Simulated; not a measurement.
# Pr2Se2Te3, PBE: a self-consistent calculation at fixed positions

Program: an electronic-structure code (development build), plane waves with its own PAW datasets. The cell is a crystal's, with a point defect. It was generated, and needn't be a real material.

## Input

Lengths are in Å, energies in eV and positions fractional. Keys for the starting density, mixing and convergence are left out.

```yaml
crystal:
  lattice:
    - [4.342822, 0.076303, 0.035332]
    - [1.947318, -12.528981, 0.193639]
    - [-0.035414, 0.060059, -4.436531]
  atoms:
    - { symbol: Pr, position: [0.179832, 0.636126, 0.755034] }
    - { symbol: Pr, position: [0.82986, 0.341465, 0.229042] }
    - { symbol: Se, position: [0.295247, 0.407678, 0.753708] }
    - { symbol: Se, position: [0.733439, 0.584597, 0.259295] }
    - { symbol: Te, position: [0.930605, 0.145824, 0.730201] }
    - { symbol: Te, position: [0.069656, 0.852039, 0.205057] }
    - { symbol: Te, position: [0.369682, 0.145913, 0.276781] }
kpoints:
  mp_grid: { grid: [4, 2, 4], shift: [0.0, 0.0, 0.0] }
magnetization:
  spin_polarized: false
scf:
  occupations: { method: fermi_dirac }
  lower_state_search: "off"
hamiltonian:
  pseudopotentials: { kind: paw }
  xc: pbe
basis:
  ecutwfc: 420
```

## Result

- Free energy: -45753.4582 eV per cell, -6536.2083 eV per atom (its zero depends on the PAW datasets)
- Energy extrapolated to zero smearing: -45752.9690 eV per cell
- Valence electrons: 106
- k-points at the start of the run: 20
- Spin: not polarised

Electrons near each atom are the smooth valence density's integral over a sphere (radii in Å: Pr 1.40, Se 1.40, Te 1.40). The spheres may overlap, only waves up to 11 Å⁻¹ are summed, and the values aren't ionic charges.

| Atom | Electrons |
|---|---|
| Pr 1 | 10.30 |
| Pr 2 | 10.35 |
| Se 3 | 15.03 |
| Se 4 | 15.02 |
| Te 5 | 14.06 |
| Te 6 | 13.93 |
| Te 7 | 14.07 |

Long-wave Fourier components of the smooth valence density, as its integral over the cell times exp(-iG·r), in electrons:

| h k l | d, Å | Re | Im |
|---|---|---|---|
| 0 1 0 | 12.558 | -13.1 | -13.7 |
| 0 2 0 | 6.279 | -3.92 | -13.4 |
| 0 0 1 | 4.435 | 0.80 | -11.7 |
| 1 0 0 | 4.303 | 16.0 | -8.58 |
| 1 1 0 | 4.252 | 7.15 | 2.27 |
| 0 1 -1 | 4.219 | -10.7 | 11.5 |
| 0 3 0 | 4.186 | -15.8 | -1.41 |
| 0 1 1 | 4.145 | 9.77 | -3.16 |
| 1 -1 0 | 3.911 | 8.83 | -11.7 |
| 1 2 0 | 3.798 | 3.07 | 7.14 |
| 0 2 -1 | 3.671 | -2.29 | 3.54 |
| 0 2 1 | 3.575 | 0.56 | 11.2 |
| 1 -2 0 | 3.344 | -17.5 | -3.01 |
| 1 3 0 | 3.228 | -24.0 | 11.0 |

This state isn't known to be the ground state.
